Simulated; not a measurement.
# Ag3Tb3Mg3, PBE: a self-consistent calculation at fixed positions

Program: an electronic-structure code (development build), plane waves with its own PAW datasets. The cell is a known structure type with other elements put in, then strained and with its atoms displaced. It was generated, and needn't be a real material.

## Input

Lengths are in Å, energies in eV and positions fractional. Keys for the starting density, mixing and convergence are left out.

```yaml
crystal:
  lattice:
    - [3.588276, 6.172078, -0.075874]
    - [-3.589857, 6.172991, -0.037243]
    - [-0.023674, -0.040022, 4.330012]
  atoms:
    - { symbol: Ag, position: [0.322332, 0.345827, 0.488077] }
    - { symbol: Ag, position: [0.664402, 0.66659, 0.501133] }
    - { symbol: Ag, position: [0.995055, 0.998414, 0.995506] }
    - { symbol: Tb, position: [0.579078, 0.428848, 0.001408] }
    - { symbol: Tb, position: [0.424477, 0.000903, 0.006681] }
    - { symbol: Tb, position: [0.985678, 0.582522, 2.1e-05] }
    - { symbol: Mg, position: [0.242342, 0.755506, 0.509307] }
    - { symbol: Mg, position: [0.748242, 0.001677, 0.499415] }
    - { symbol: Mg, position: [0.991908, 0.254784, 0.504093] }
kpoints:
  mp_grid: { grid: [3, 3, 4], shift: [0.5, 0.0, 0.0] }
magnetization:
  spin_polarized: false
scf:
  occupations: { method: fermi_dirac }
  lower_state_search: "off"
hamiltonian:
  pseudopotentials: { kind: paw }
  xc: pbe
basis:
  ecutwfc: 420
```

## Result

- Free energy: -58361.1812 eV per cell, -6484.5757 eV per atom (its zero depends on the PAW datasets)
- Energy extrapolated to zero smearing: -58359.9213 eV per cell
- Valence electrons: 144
- k-points at the start of the run: 19
- Spin: not polarised

Electrons near each atom are the smooth valence density's integral over a sphere (radii in Å: Ag 1.40, Tb 1.40, Mg 1.40). The spheres may overlap, only waves up to 11 Å⁻¹ are summed, and the values aren't ionic charges.

| Atom | Electrons |
|---|---|
| Ag 1 | 18.25 |
| Ag 2 | 18.30 |
| Ag 3 | 18.22 |
| Tb 4 | 16.92 |
| Tb 5 | 16.91 |
| Tb 6 | 16.93 |
| Mg 7 | 9.12 |
| Mg 8 | 9.12 |
| Mg 9 | 9.12 |

Long-wave Fourier components of the smooth valence density, as its integral over the cell times exp(-iG·r), in electrons:

| h k l | d, Å | Re | Im |
|---|---|---|---|
| 0 1 0 | 6.206 | -4.83 | 1.75 |
| 1 0 0 | 6.204 | -2.60 | 2.14 |
| 1 1 0 | 6.172 | -3.72 | -0.64 |
| 0 0 1 | 4.329 | 3.62 | -0.69 |
| 1 -1 0 | 3.589 | 19.1 | -6.96 |
| 1 0 -1 | 3.582 | 10.3 | 0.38 |
| 1 1 -1 | 3.575 | 8.65 | -2.30 |
| 1 2 0 | 3.570 | 18.6 | -6.46 |
| 2 1 0 | 3.569 | 19.7 | 8.65 |
| 0 1 1 | 3.551 | 10.1 | 0.86 |
| 0 1 -1 | 3.550 | 12.6 | -0.10 |
| 1 0 1 | 3.520 | 8.62 | 3.60 |
| 1 1 1 | 3.514 | 10.5 | 1.11 |
| 0 2 0 | 3.103 | 20.2 | 0.81 |

This state isn't known to be the ground state.
